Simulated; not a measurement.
# Mg2In4, a composed functional: a self-consistent calculation at fixed positions

Program: an electronic-structure code (development build), plane waves with its own PAW datasets. The cell is a known structure type with other elements put in, at an estimated volume. It was generated, and needn't be a real material.

## Input

Lengths are in Å, energies in eV and positions fractional. Keys for the starting density, mixing and convergence are left out.

```yaml
crystal:
  lattice:
    - [5.634508, 0.0, 0.0]
    - [0.0, 5.634508, 0.0]
    - [0.0, 0.0, 3.719775]
  atoms:
    - { symbol: Mg, position: [0.0, 0.0, 0.0] }
    - { symbol: Mg, position: [0.5, 0.5, 0.5] }
    - { symbol: In, position: [0.303, 0.303, 0.0] }
    - { symbol: In, position: [0.197, 0.803, 0.5] }
    - { symbol: In, position: [0.697, 0.697, 0.0] }
    - { symbol: In, position: [0.803, 0.197, 0.5] }
kpoints:
  mp_grid: { grid: [3, 3, 5], shift: [0.0, 0.0, 0.5] }
magnetization:
  spin_polarized: false
scf:
  occupations: { method: fermi_dirac }
  lower_state_search: "off"
hamiltonian:
  pseudopotentials: { kind: paw }
  xc: { exchange: r2scan, correlation: pbesol }
basis:
  ecutwfc: 500
```

## Result

- Free energy: -26331.6491 eV per cell, -4388.6082 eV per atom (its zero depends on the PAW datasets)
- Energy extrapolated to zero smearing: -26331.6130 eV per cell
- Valence electrons: 72
- k-points at the start of the run: 9
- Spin: not polarised

Electrons near each atom are the smooth valence density's integral over a sphere (radii in Å: Mg 1.40, In 1.40). The spheres may overlap, only waves up to 11 Å⁻¹ are summed, and the values aren't ionic charges.

| Atom | Electrons |
|---|---|
| Mg 1 | 9.95 |
| Mg 2 | 9.95 |
| In 3 | 11.72 |
| In 4 | 11.72 |
| In 5 | 11.72 |
| In 6 | 11.72 |

Long-wave Fourier components of the smooth valence density, as the integral over the cell of the density times exp(-iG·r), in electrons:

| h k l | d, Å | Re | Im |
|---|---|---|---|
| 1 1 0 | 3.984 | 20.0 | 0.00 |
| 1 -1 0 | 3.984 | 20.0 | 0.00 |
| 0 1 1 | 3.104 | 4.30 | 0.00 |
| 0 1 -1 | 3.104 | 4.30 | 0.00 |
| 1 0 1 | 3.104 | 4.30 | 0.00 |
| 1 0 -1 | 3.104 | 4.30 | 0.00 |
| 0 2 0 | 2.817 | -8.61 | 0.00 |
| 2 0 0 | 2.817 | -8.61 | 0.00 |
| 1 1 1 | 2.719 | -24.6 | 0.00 |
| 1 1 -1 | 2.719 | -24.6 | 0.00 |
| 1 -1 1 | 2.719 | 24.6 | 0.00 |
| 1 -1 -1 | 2.719 | 24.6 | 0.00 |
| 1 2 0 | 2.520 | 14.7 | 0.00 |
| 1 -2 0 | 2.520 | -14.7 | 0.00 |

This state isn't known to be the ground state.
